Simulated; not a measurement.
# Os4Al8, a composed functional: a self-consistent calculation at fixed positions

Program: an electronic-structure code (development build), plane waves with its own PAW datasets. The cell is a known structure type with other elements put in, at an estimated volume. It was generated, and needn't be a real material.

## Input

Lengths are in Å, energies in eV and positions fractional. Keys for the starting density, mixing and convergence are left out.

```yaml
crystal:
  lattice:
    - [5.19696438, 0.0, 0.0]
    - [0.0, 5.19696438, 0.0]
    - [0.0, 0.0, 5.19696438]
  atoms:
    - { symbol: Os, position: [0.0, 0.0, 0.0] }
    - { symbol: Os, position: [0.5, 0.0, 0.5] }
    - { symbol: Os, position: [0.5, 0.5, 0.0] }
    - { symbol: Os, position: [0.0, 0.5, 0.5] }
    - { symbol: Al, position: [0.38616, 0.38616, 0.38616] }
    - { symbol: Al, position: [0.11384, 0.61384, 0.88616] }
    - { symbol: Al, position: [0.88616, 0.11384, 0.61384] }
    - { symbol: Al, position: [0.61384, 0.88616, 0.11384] }
    - { symbol: Al, position: [0.61384, 0.61384, 0.61384] }
    - { symbol: Al, position: [0.88616, 0.38616, 0.11384] }
    - { symbol: Al, position: [0.11384, 0.88616, 0.38616] }
    - { symbol: Al, position: [0.38616, 0.11384, 0.88616] }
kpoints:
  mp_grid: { grid: [4, 4, 4], shift: [0.0, 0.0, 0.0] }
magnetization:
  spin_polarized: false
scf:
  occupations: { method: cold, width: 0.2043 }
  lower_state_search: "off"
hamiltonian:
  pseudopotentials: { kind: paw }
  xc:
    exchange: { pbe: { weight: 1.0, kappa: 1.177, mu: 0.1037 } }
    correlation: pbe
basis:
  ecutwfc: 420
```

## Result

- Free energy: -48955.9264 eV per cell, -4079.6605 eV per atom (its zero depends on the PAW datasets)
- Energy extrapolated to zero smearing: -48955.9272 eV per cell
- Valence electrons: 88
- k-points at the start of the run: 11
- Spin: not polarised

Electrons near each atom are the smooth valence density's integral over a sphere (radii in Å: Os 1.40, Al 1.40). The spheres may overlap, only waves up to 11 Å⁻¹ are summed, and the values aren't ionic charges.

| Atom | Electrons |
|---|---|
| Os 1 | 16.13 |
| Os 2 | 16.13 |
| Os 3 | 16.13 |
| Os 4 | 16.13 |
| Al 5 | 3.84 |
| Al 6 | 3.84 |
| Al 7 | 3.84 |
| Al 8 | 3.84 |
| Al 9 | 3.84 |
| Al 10 | 3.84 |
| Al 11 | 3.84 |
| Al 12 | 3.84 |

Long-wave Fourier components of the smooth valence density, as its integral over the cell times exp(-iG·r), in electrons:

| h k l | d, Å | Re | Im |
|---|---|---|---|
| 1 1 1 | 3.001 | 35.2 | 0.00 |
| 1 1 -1 | 3.001 | 35.2 | 0.00 |
| 1 -1 1 | 3.001 | 35.2 | 0.00 |
| 1 -1 -1 | 3.001 | 35.2 | 0.00 |
| 0 0 2 | 2.599 | 31.6 | 0.00 |
| 0 2 0 | 2.599 | 31.6 | 0.00 |
| 2 0 0 | 2.599 | 31.6 | 0.00 |
| 0 2 1 | 2.324 | 0.17 | 0.00 |
| 0 2 -1 | 2.324 | -0.17 | 0.00 |
| 1 0 2 | 2.324 | 0.17 | 0.00 |
| 1 0 -2 | 2.324 | -0.17 | 0.00 |
| 2 1 0 | 2.324 | 0.17 | 0.00 |
| 2 -1 0 | 2.324 | -0.17 | 0.00 |
| 1 1 2 | 2.122 | 0.30 | 0.00 |

This state isn't known to be the ground state.
